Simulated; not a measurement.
# Sr2B4Ni4, PBE: a self-consistent calculation at fixed positions

Program: an electronic-structure code (development build), plane waves with its own PAW datasets. The cell is disordered. It was generated, and needn't be a real material.

## Input

Lengths are in Å, energies in eV and positions fractional. Keys for the starting density, mixing and convergence are left out.

```yaml
crystal:
  lattice:
    - [5.251302, -0.509308, 0.234632]
    - [-0.154143, 5.187397, -0.020731]
    - [-0.198918, -0.62366, 5.644556]
  atoms:
    - { symbol: Sr, position: [0.818585, 0.864596, 0.524898] }
    - { symbol: Sr, position: [0.275808, 0.523497, 0.343491] }
    - { symbol: B, position: [0.007922, 0.31362, 0.976435] }
    - { symbol: B, position: [0.209165, 0.784714, 0.758045] }
    - { symbol: B, position: [0.762023, 0.50761, 0.156032] }
    - { symbol: B, position: [0.669005, 0.141622, 0.196369] }
    - { symbol: Ni, position: [0.721543, 0.370037, 0.723776] }
    - { symbol: Ni, position: [0.530416, 0.716654, 0.946154] }
    - { symbol: Ni, position: [0.958088, 0.905157, 0.040226] }
    - { symbol: Ni, position: [0.350012, 0.064163, 0.521702] }
kpoints:
  mp_grid: { grid: [4, 4, 3], shift: [0.0, 0.0, 0.5] }
magnetization:
  spin_polarized: false
scf:
  occupations: { method: fermi_dirac }
  lower_state_search: "off"
hamiltonian:
  pseudopotentials: { kind: paw }
  xc: pbe
basis:
  ecutwfc: 420
```

## Result

- Free energy: -31063.4185 eV per cell, -3106.3419 eV per atom (its zero depends on the PAW datasets)
- Energy extrapolated to zero smearing: -31063.2879 eV per cell
- Valence electrons: 104
- k-points at the start of the run: 26
- Spin: not polarised

Electrons near each atom are the smooth valence density's integral over a sphere (radii in Å: Sr 1.40, B 1.15, Ni 1.38). The spheres may overlap, only waves up to 11 Å⁻¹ are summed, and the values aren't ionic charges.

| Atom | Electrons |
|---|---|
| Sr 1 | 8.32 |
| Sr 2 | 8.25 |
| B 3 | 2.48 |
| B 4 | 2.54 |
| B 5 | 2.73 |
| B 6 | 2.41 |
| Ni 7 | 17.45 |
| Ni 8 | 17.66 |
| Ni 9 | 17.70 |
| Ni 10 | 17.53 |

Long-wave Fourier components of the smooth valence density, as its integral over the cell times exp(-iG·r), in electrons:

| h k l | d, Å | Re | Im |
|---|---|---|---|
| 0 0 1 | 5.646 | 5.23 | 13.2 |
| 1 0 0 | 5.239 | -8.91 | 11.5 |
| 0 1 0 | 5.117 | 10.2 | 11.9 |
| 0 1 -1 | 4.020 | -11.1 | 28.9 |
| 1 -1 0 | 3.912 | 9.55 | -10.8 |
| 1 0 1 | 3.852 | -4.79 | 5.65 |
| 1 0 -1 | 3.829 | 22.8 | 25.0 |
| 0 1 1 | 3.598 | 1.28 | 16.2 |
| 1 1 0 | 3.452 | 10.1 | -10.3 |
| 1 -1 1 | 3.359 | 28.1 | 10.2 |
| 1 -1 -1 | 3.089 | 5.94 | 28.6 |
| 1 1 -1 | 3.043 | 0.63 | -10.1 |
| 1 1 1 | 2.856 | 36.6 | 4.38 |
| 0 0 2 | 2.823 | 22.9 | -4.73 |

This state isn't known to be the ground state.
